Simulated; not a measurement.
# Ir4Au4S4, a composed functional: a self-consistent calculation at fixed positions

Program: an electronic-structure code (development build), plane waves with its own PAW datasets. The cell is a known structure type with other elements put in, at an estimated volume. It was generated, and needn't be a real material.

## Input

Lengths are in Å, energies in eV and positions fractional. Keys for the starting density, mixing and convergence are left out.

```yaml
crystal:
  lattice:
    - [5.633695, 0.0, 0.0]
    - [0.0, 5.633695, 0.0]
    - [0.0, 0.0, 5.633695]
  atoms:
    - { symbol: Ir, position: [0.9933, 0.2612, 0.0022] }
    - { symbol: Ir, position: [0.0067, 0.7388, 0.5022] }
    - { symbol: Ir, position: [0.5067, 0.2612, 0.5022] }
    - { symbol: Ir, position: [0.4933, 0.7388, 0.0022] }
    - { symbol: Au, position: [0.3776, 0.6276, 0.3776] }
    - { symbol: Au, position: [0.6224, 0.3724, 0.8776] }
    - { symbol: Au, position: [0.1224, 0.6276, 0.8776] }
    - { symbol: Au, position: [0.8776, 0.3724, 0.3776] }
    - { symbol: S, position: [0.6224, 0.8724, 0.6224] }
    - { symbol: S, position: [0.3776, 0.1276, 0.1224] }
    - { symbol: S, position: [0.8776, 0.8724, 0.1224] }
    - { symbol: S, position: [0.1224, 0.1276, 0.6224] }
kpoints:
  mp_grid: { grid: [3, 3, 3], shift: [0.5, 0.5, 0.5] }
magnetization:
  spin_polarized: false
scf:
  occupations: { method: fermi_dirac }
  lower_state_search: "off"
hamiltonian:
  pseudopotentials: { kind: paw }
  xc: { exchange: { rpbe: 0.85, b88: 0.15 }, correlation: pbesol }
basis:
  ecutwfc: 420
```

## Result

- Free energy: -104221.0646 eV per cell, -8685.0887 eV per atom (its zero depends on the PAW datasets)
- Energy extrapolated to zero smearing: -104220.9537 eV per cell
- Valence electrons: 168
- k-points at the start of the run: 8
- Spin: not polarised

Electrons near each atom are the smooth valence density's integral over a sphere (radii in Å: Ir 1.40, Au 1.40, S 1.32). The spheres may overlap, only waves up to 11 Å⁻¹ are summed, and the values aren't ionic charges.

| Atom | Electrons |
|---|---|
| Ir 1 | 16.83 |
| Ir 2 | 16.83 |
| Ir 3 | 16.83 |
| Ir 4 | 16.83 |
| Au 5 | 18.67 |
| Au 6 | 18.67 |
| Au 7 | 18.67 |
| Au 8 | 18.67 |
| S 9 | 5.64 |
| S 10 | 5.64 |
| S 11 | 5.64 |
| S 12 | 5.64 |

Long-wave Fourier components of the smooth valence density, as its integral over the cell times exp(-iG·r), in electrons:

| h k l | d, Å | Re | Im |
|---|---|---|---|
| 0 1 0 | 5.634 | -36.4 | 0.00 |
| 1 1 0 | 3.984 | 23.1 | 0.00 |
| 1 -1 0 | 3.984 | -23.1 | 0.00 |
| 1 1 1 | 3.253 | -14.3 | -19.9 |
| 1 1 -1 | 3.253 | 14.3 | -19.9 |
| 1 -1 1 | 3.253 | 14.3 | 19.9 |
| 1 -1 -1 | 3.253 | -14.3 | 19.9 |
| 0 0 2 | 2.817 | 39.1 | 33.8 |
| 0 2 0 | 2.817 | -38.7 | 0.00 |
| 2 0 0 | 2.817 | 38.9 | 0.00 |
| 0 1 2 | 2.519 | -2.90 | -32.1 |
| 0 1 -2 | 2.519 | -2.90 | 32.1 |
| 1 2 0 | 2.519 | -32.3 | 0.00 |
| 1 -2 0 | 2.519 | 32.3 | 0.00 |

This state isn't known to be the ground state.
